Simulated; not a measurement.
# KCu2Se2HoS2Rb, a composed functional: a self-consistent calculation at fixed positions

Program: an electronic-structure code (development build), plane waves with its own PAW datasets. The cell is a stack of two films. It was generated, and needn't be a real material.

## Input

Lengths are in Å, energies in eV and positions fractional. Keys for the starting density, mixing and convergence are left out.

```yaml
crystal:
  lattice:
    - [7.657597, -0.009177, -0.090975]
    - [-0.535299, -4.109725, 0.12082]
    - [-0.091862, -0.224537, 7.577908]
  atoms:
    - { symbol: K, position: [0.937327, 0.133945, 0.231579] }
    - { symbol: Cu, position: [0.481091, 0.400804, 0.117567], spin: 1.0 }
    - { symbol: Cu, position: [0.400755, 0.864384, 0.34682], spin: 1.0 }
    - { symbol: Se, position: [0.28111, 0.827122, 0.076728] }
    - { symbol: Se, position: [0.605631, 0.464988, 0.394417] }
    - { symbol: Ho, position: [0.359346, 0.280474, 0.643555], spin: 4.0 }
    - { symbol: S, position: [0.634933, 0.291737, 0.891188] }
    - { symbol: S, position: [0.226043, 0.767206, 0.843384] }
    - { symbol: Rb, position: [0.86733, 0.774881, 0.654457] }
kpoints:
  mp_grid: { grid: [3, 5, 3], shift: [0.0, 0.0, 0.5] }
magnetization:
  spin_polarized: true
scf:
  occupations: { method: fermi_dirac, width: 0.0163 }
hamiltonian:
  pseudopotentials: { kind: paw }
  xc: { exchange: rpbe, correlation: lda }
basis:
  ecutwfc: 420
```

## Result

- Free energy: -42486.0807 eV per cell, -4720.6756 eV per atom (its zero depends on the PAW datasets)
- Energy extrapolated to zero smearing: -42486.0768 eV per cell
- Valence electrons: 121
- k-points at the start of the run: 23
- Spin: collinear
- Total spin moment of the cell: about 3.6 μB

Electrons near each atom are the smooth valence density's integral over a sphere (radii in Å: K 1.40, Cu 1.40, Se 1.40, Ho 1.40, S 1.32, Rb 1.40). The spheres may overlap, only waves up to 11 Å⁻¹ are summed, and the values aren't ionic charges. The spin moments are the program's own, from other spheres that don't overlap.

| Atom | Electrons | Spin moment, μB |
|---|---|---|
| K 1 | 7.82 | 0.00 |
| Cu 2 | 18.75 | 0.00 |
| Cu 3 | 18.60 | 0.00 |
| Se 4 | 15.89 | 0.00 |
| Se 5 | 15.28 | 0.00 |
| Ho 6 | 18.94 | 3.52 |
| S 7 | 5.42 | 0.00 |
| S 8 | 6.10 | 0.00 |
| Rb 9 | 7.53 | 0.00 |

Long-wave Fourier components of the smooth valence density, as its integral over the cell times exp(-iG·r), in electrons:

| h k l | d, Å | Re | Im |
|---|---|---|---|
| 1 0 0 | 7.594 | -50.0 | -25.3 |
| 0 0 1 | 7.567 | -3.62 | -21.8 |
| 1 0 -1 | 5.405 | 4.69 | -26.5 |
| 1 0 1 | 5.317 | 4.96 | 9.70 |
| 0 1 0 | 4.105 | -7.75 | -3.44 |
| 1 -1 0 | 3.820 | 8.94 | -26.3 |
| 2 0 0 | 3.797 | 8.59 | 31.3 |
| 0 0 2 | 3.784 | -6.14 | -13.3 |
| 0 1 1 | 3.699 | 9.67 | 2.20 |
| 0 1 -1 | 3.525 | -8.98 | 3.88 |
| 1 -1 -1 | 3.498 | -17.2 | -11.1 |
| 1 1 0 | 3.433 | 28.8 | -3.08 |
| 2 0 -1 | 3.416 | -4.03 | 13.0 |
| 1 0 -2 | 3.409 | 11.2 | -0.21 |

This state isn't known to be the ground state. An open f shell has many self-consistent states, and a run often ends in a higher one.
